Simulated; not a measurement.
# SrO2, RPBE: a self-consistent calculation at fixed positions

Program: an electronic-structure code (development build), plane waves with its own PAW datasets. The cell matches entry 1010114 of the Crystallography Open Database, at 1.031 times its volume per atom.

## Input

Lengths are in Å, energies in eV and positions fractional. Keys for the starting density, mixing and convergence are left out.

```yaml
crystal:
  lattice:
    - [-1.79314236, 1.79314236, 3.30847392]
    - [1.79314236, -1.79314236, 3.30847392]
    - [1.79314236, 1.79314236, -3.30847392]
  atoms:
    - { symbol: Sr, position: [0.0, 0.0, 0.0] }
    - { symbol: O, position: [0.397, 0.397, 0.0] }
    - { symbol: O, position: [0.603, 0.603, 0.0] }
kpoints:
  mp_grid: { grid: [6, 6, 7], shift: [0.0, 0.0, 0.0] }
magnetization:
  spin_polarized: false
scf:
  occupations: { method: fermi_dirac }
  lower_state_search: "off"
hamiltonian:
  pseudopotentials: { kind: paw }
  xc: rpbe
basis:
  ecutwfc: 420
```

## Result

- Free energy: -4689.6771 eV per cell, -1563.2257 eV per atom (its zero depends on the PAW datasets)
- Energy extrapolated to zero smearing: -4689.6771 eV per cell
- Valence electrons: 22
- k-points at the start of the run: 76
- Spin: not polarised

Electrons near each atom are the smooth valence density's integral over a sphere (radii in Å: Sr 1.40, O 0.95). The spheres may overlap, only waves up to 11 Å⁻¹ are summed, and the values aren't ionic charges.

| Atom | Electrons |
|---|---|
| Sr 1 | 8.08 |
| O 2 | 5.88 |
| O 3 | 5.88 |

Long-wave Fourier components of the smooth valence density, as its integral over the cell times exp(-iG·r), in electrons:

| h k l | d, Å | Re | Im |
|---|---|---|---|
| 1 1 -1 | 3.308 | 7.50 | 0.00 |
| 0 1 0 | 3.153 | -2.31 | 0.00 |
| 0 1 -1 | 3.153 | -2.31 | 0.00 |
| 1 0 0 | 3.153 | -2.31 | 0.00 |
| 1 0 -1 | 3.153 | -2.31 | 0.00 |
| 0 0 1 | 2.536 | 11.4 | 0.00 |
| 1 -1 0 | 2.536 | 11.4 | 0.00 |
| 0 2 -1 | 2.013 | 3.92 | 0.00 |
| 1 1 0 | 2.013 | 3.92 | 0.00 |
| 1 1 -2 | 2.013 | 3.92 | 0.00 |
| 2 0 -1 | 2.013 | 3.92 | 0.00 |
| 1 2 -2 | 1.879 | 4.30 | 0.00 |
| 1 2 -1 | 1.879 | 4.30 | 0.00 |
| 2 1 -2 | 1.879 | 4.30 | 0.00 |

This state isn't known to be the ground state.
